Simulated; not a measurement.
# Pb4Te4Au6, PBE: a self-consistent calculation at fixed positions

Program: an electronic-structure code (development build), plane waves with its own PAW datasets. The cell is a known structure type with other elements put in, then strained and with its atoms displaced. It was generated, and needn't be a real material.

## Input

Lengths are in Å, energies in eV and positions fractional. Keys for the starting density, mixing and convergence are left out.

```yaml
crystal:
  lattice:
    - [8.690706, -0.244824, 0.090004]
    - [-0.169065, 5.983569, -0.052591]
    - [0.066122, -0.055949, 6.391167]
  atoms:
    - { symbol: Pb, position: [0.259059, 0.753907, 0.810592] }
    - { symbol: Pb, position: [0.748441, 0.247099, 0.203526] }
    - { symbol: Pb, position: [0.250684, 0.256186, 0.248533] }
    - { symbol: Pb, position: [0.752009, 0.745264, 0.745998] }
    - { symbol: Te, position: [0.953717, 0.258515, 0.669562] }
    - { symbol: Te, position: [0.556145, 0.259578, 0.670191] }
    - { symbol: Te, position: [0.452396, 0.747656, 0.320038] }
    - { symbol: Te, position: [0.044224, 0.755018, 0.331021] }
    - { symbol: Au, position: [0.252752, 0.255452, 0.790766] }
    - { symbol: Au, position: [0.752042, 0.747037, 0.213919] }
    - { symbol: Au, position: [0.997123, 0.001295, 0.998686] }
    - { symbol: Au, position: [0.497326, 0.499601, 0.995289] }
    - { symbol: Au, position: [0.496342, 0.006931, 0.010348] }
    - { symbol: Au, position: [0.997705, 0.514755, 0.013679] }
kpoints:
  mp_grid: { grid: [2, 3, 3], shift: [0.0, 0.0, 0.5] }
magnetization:
  spin_polarized: false
scf:
  occupations: { method: fermi_dirac }
  lower_state_search: "off"
hamiltonian:
  pseudopotentials: { kind: paw }
  xc: pbe
basis:
  ecutwfc: 420
```

## Result

- Free energy: -154439.5284 eV per cell, -11031.3949 eV per atom (its zero depends on the PAW datasets)
- Energy extrapolated to zero smearing: -154439.3982 eV per cell
- Valence electrons: 234
- k-points at the start of the run: 10
- Spin: not polarised

Electrons near each atom are the smooth valence density's integral over a sphere (radii in Å: Pb 1.40, Te 1.40, Au 1.40). The spheres may overlap, only waves up to 11 Å⁻¹ are summed, and the values aren't ionic charges.

| Atom | Electrons |
|---|---|
| Pb 1 | 12.06 |
| Pb 2 | 12.06 |
| Pb 3 | 11.97 |
| Pb 4 | 11.95 |
| Te 5 | 14.15 |
| Te 6 | 14.20 |
| Te 7 | 14.25 |
| Te 8 | 14.25 |
| Au 9 | 17.94 |
| Au 10 | 17.97 |
| Au 11 | 18.00 |
| Au 12 | 18.10 |
| Au 13 | 18.05 |
| Au 14 | 18.07 |

Long-wave Fourier components of the smooth valence density, as its integral over the cell times exp(-iG·r), in electrons:

| h k l | d, Å | Re | Im |
|---|---|---|---|
| 1 0 0 | 8.679 | -0.43 | 0.83 |
| 0 0 1 | 6.389 | 57.1 | -2.73 |
| 0 1 0 | 5.976 | -2.43 | 0.65 |
| 1 0 1 | 5.195 | 14.8 | -3.37 |
| 1 0 -1 | 5.097 | -17.2 | -1.54 |
| 1 -1 0 | 5.056 | 16.9 | -2.31 |
| 1 1 0 | 4.798 | -15.2 | 1.72 |
| 0 1 -1 | 4.401 | -32.0 | 2.73 |
| 2 0 0 | 4.340 | 29.0 | 3.55 |
| 0 1 1 | 4.329 | 33.0 | -0.21 |
| 1 -1 1 | 4.016 | 6.91 | 0.94 |
| 1 -1 -1 | 3.916 | 6.70 | -2.88 |
| 1 1 -1 | 3.841 | -7.94 | -1.17 |
| 1 1 1 | 3.832 | -5.88 | 4.01 |

This state isn't known to be the ground state.
